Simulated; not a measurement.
# F8Zn2Sr2, PBEsol: a self-consistent calculation at fixed positions

Program: an electronic-structure code (development build), plane waves with its own PAW datasets. The cell is a slab in vacuum. It was generated, and needn't be a real material.

## Input

Lengths are in Å, energies in eV and positions fractional. Keys for the starting density, mixing and convergence are left out.

```yaml
crystal:
  lattice:
    - [5.408214, 0.0, 0.0]
    - [-0.004013, -5.513827, 0.0]
    - [0.0, 0.0, 14.348905]
  atoms:
    - { symbol: F, position: [0.352556, 0.263306, 0.023902] }
    - { symbol: F, position: [0.463422, 0.375334, 0.244566] }
    - { symbol: F, position: [0.877417, 0.98053, 0.032799] }
    - { symbol: F, position: [0.743599, 0.872632, 0.239672] }
    - { symbol: F, position: [0.361611, 0.911557, 0.362941] }
    - { symbol: F, position: [0.237147, 0.899068, 0.158557] }
    - { symbol: F, position: [0.826569, 0.221895, 0.377945] }
    - { symbol: F, position: [0.961963, 0.360584, 0.161218] }
    - { symbol: Zn, position: [0.137925, 0.126766, 0.094789] }
    - { symbol: Zn, position: [0.637381, 0.129989, 0.298468] }
    - { symbol: Sr, position: [0.615986, 0.627505, 0.101246] }
    - { symbol: Sr, position: [0.124645, 0.620205, 0.305549] }
kpoints:
  mp_grid: { grid: [4, 3, 1], shift: [0.5, 0.0, 0.0] }
magnetization:
  spin_polarized: false
scf:
  occupations: { method: fermi_dirac }
  lower_state_search: "off"
hamiltonian:
  pseudopotentials: { kind: paw }
  xc: pbesol
basis:
  ecutwfc: 420
```

## Result

- Free energy: -19959.8637 eV per cell, -1663.3220 eV per atom (its zero depends on the PAW datasets)
- Energy extrapolated to zero smearing: -19959.8637 eV per cell
- Valence electrons: 100
- k-points at the start of the run: 6
- Spin: not polarised

Electrons near each atom are the smooth valence density's integral over a sphere (radii in Å: F 0.96, Zn 1.40, Sr 1.40). The spheres may overlap, only waves up to 11 Å⁻¹ are summed, and the values aren't ionic charges.

| Atom | Electrons |
|---|---|
| F 1 | 6.76 |
| F 2 | 6.74 |
| F 3 | 6.70 |
| F 4 | 6.77 |
| F 5 | 6.69 |
| F 6 | 6.83 |
| F 7 | 6.82 |
| F 8 | 6.72 |
| Zn 9 | 13.52 |
| Zn 10 | 13.29 |
| Sr 11 | 7.93 |
| Sr 12 | 8.02 |

Long-wave Fourier components of the smooth valence density, as the integral over the cell of the density times exp(-iG·r), in electrons:

| h k l | d, Å | Re | Im |
|---|---|---|---|
| 0 0 1 | 14.349 | 22.9 | -70.4 |
| 0 0 2 | 7.175 | -16.1 | -11.3 |
| 0 1 0 | 5.514 | 18.1 | -14.7 |
| 1 0 0 | 5.408 | -0.45 | -0.12 |
| 0 1 1 | 5.147 | -3.38 | -15.1 |
| 0 1 -1 | 5.147 | 10.9 | 4.84 |
| 1 0 1 | 5.061 | 8.70 | -4.68 |
| 1 0 -1 | 5.061 | 3.94 | -9.82 |
| 0 0 3 | 4.783 | 15.6 | -10.3 |
| 0 1 2 | 4.372 | 3.76 | -2.79 |
| 0 1 -2 | 4.372 | 3.92 | -6.16 |
| 1 0 2 | 4.319 | -0.94 | -16.1 |
| 1 0 -2 | 4.319 | 15.7 | 2.56 |
| 1 -1 0 | 3.862 | 0.64 | 2.35 |

This state isn't known to be the ground state.
